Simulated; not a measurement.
# YbO5H10, r2SCAN: a self-consistent calculation at fixed positions

Program: an electronic-structure code (development build), plane waves with its own PAW datasets. The system is an isolated atom, molecule or cluster in a periodic box.

## Input

Lengths are in Å, energies in eV and positions fractional. Keys for the starting density, mixing and convergence are left out.

```yaml
crystal:
  lattice:
    - [17.740301, 0.0, 0.0]
    - [0.0, 17.740301, 0.0]
    - [0.0, 0.0, 17.740301]
  atoms:
    - { symbol: Yb, position: [0.5, 0.5, 0.5], spin: 1 }
    - { symbol: O, position: [0.642993417, 0.5, 0.5] }
    - { symbol: H, position: [0.675800076, 0.5, 0.543742212] }
    - { symbol: H, position: [0.675800076, 0.5, 0.456257788] }
    - { symbol: O, position: [0.428503291, 0.623835932, 0.5] }
    - { symbol: H, position: [0.412099962, 0.652247332, 0.543742212] }
    - { symbol: H, position: [0.412099962, 0.652247332, 0.456257788] }
    - { symbol: O, position: [0.428503291, 0.376164068, 0.5] }
    - { symbol: H, position: [0.412099962, 0.347752668, 0.543742212] }
    - { symbol: H, position: [0.412099962, 0.347752668, 0.456257788] }
    - { symbol: O, position: [0.5, 0.5, 0.642993417] }
    - { symbol: H, position: [0.5, 0.543742212, 0.675800076] }
    - { symbol: H, position: [0.5, 0.456257788, 0.675800076] }
    - { symbol: O, position: [0.5, 0.5, 0.357006583] }
    - { symbol: H, position: [0.5, 0.543742212, 0.324199924] }
    - { symbol: H, position: [0.5, 0.456257788, 0.324199924] }
kpoints:
  mp_grid: { grid: [1, 1, 1], shift: [0.0, 0.0, 0.0] }
magnetization:
  spin_polarized: true
scf:
  occupations: { method: fermi_dirac, width: 0.0189 }
hamiltonian:
  pseudopotentials: { kind: paw }
  xc: r2scan
basis:
  ecutwfc: 500
```

## Result

- Free energy: -16807.5012 eV per cell, -1050.4688 eV per atom (its zero depends on the PAW datasets)
- Energy extrapolated to zero smearing: -16807.5012 eV per cell
- Valence electrons: 64
- k-points at the start of the run: 1 (the crystal's symmetry wasn't imposed)
- Spin: collinear, with every site's spin moment under 0.01 μB

Electrons near each atom are the smooth valence density's integral over a sphere (radii in Å: Yb 1.40, O 0.95, H 0.66). The spheres may overlap, only waves up to 11 Å⁻¹ are summed, and the values aren't ionic charges.

| Atom | Electrons |
|---|---|
| Yb 1 | 21.97 |
| O 2 | 6.00 |
| H 3 | 1.03 |
| H 4 | 1.03 |
| O 5 | 6.00 |
| H 6 | 1.03 |
| H 7 | 1.03 |
| O 8 | 6.00 |
| H 9 | 1.03 |
| H 10 | 1.03 |
| O 11 | 6.00 |
| H 12 | 1.03 |
| H 13 | 1.03 |
| O 14 | 6.00 |
| H 15 | 1.03 |
| H 16 | 1.03 |

Long-wave Fourier components of the smooth valence density, as its integral over the cell times exp(-iG·r), in electrons:

| h k l | d, Å | Re | Im |
|---|---|---|---|
| 0 0 1 | 17.740 | -56.3 | 0.00 |
| 0 1 0 | 17.740 | -57.9 | 0.00 |
| 1 0 0 | 17.740 | -58.1 | -0.81 |
| 0 1 1 | 12.544 | 50.6 | 0.00 |
| 0 1 -1 | 12.544 | 50.6 | 0.00 |
| 1 0 1 | 12.544 | 50.7 | 0.78 |
| 1 0 -1 | 12.544 | 50.7 | 0.78 |
| 1 1 0 | 12.544 | 52.7 | -1.43 |
| 1 -1 0 | 12.544 | 52.7 | -1.43 |
| 1 1 1 | 10.242 | -45.6 | 1.40 |
| 1 1 -1 | 10.242 | -45.6 | 1.40 |
| 1 -1 1 | 10.242 | -45.6 | 1.40 |
| 1 -1 -1 | 10.242 | -45.6 | 1.40 |
| 0 0 2 | 8.870 | 40.0 | 0.00 |

This state isn't known to be the ground state.
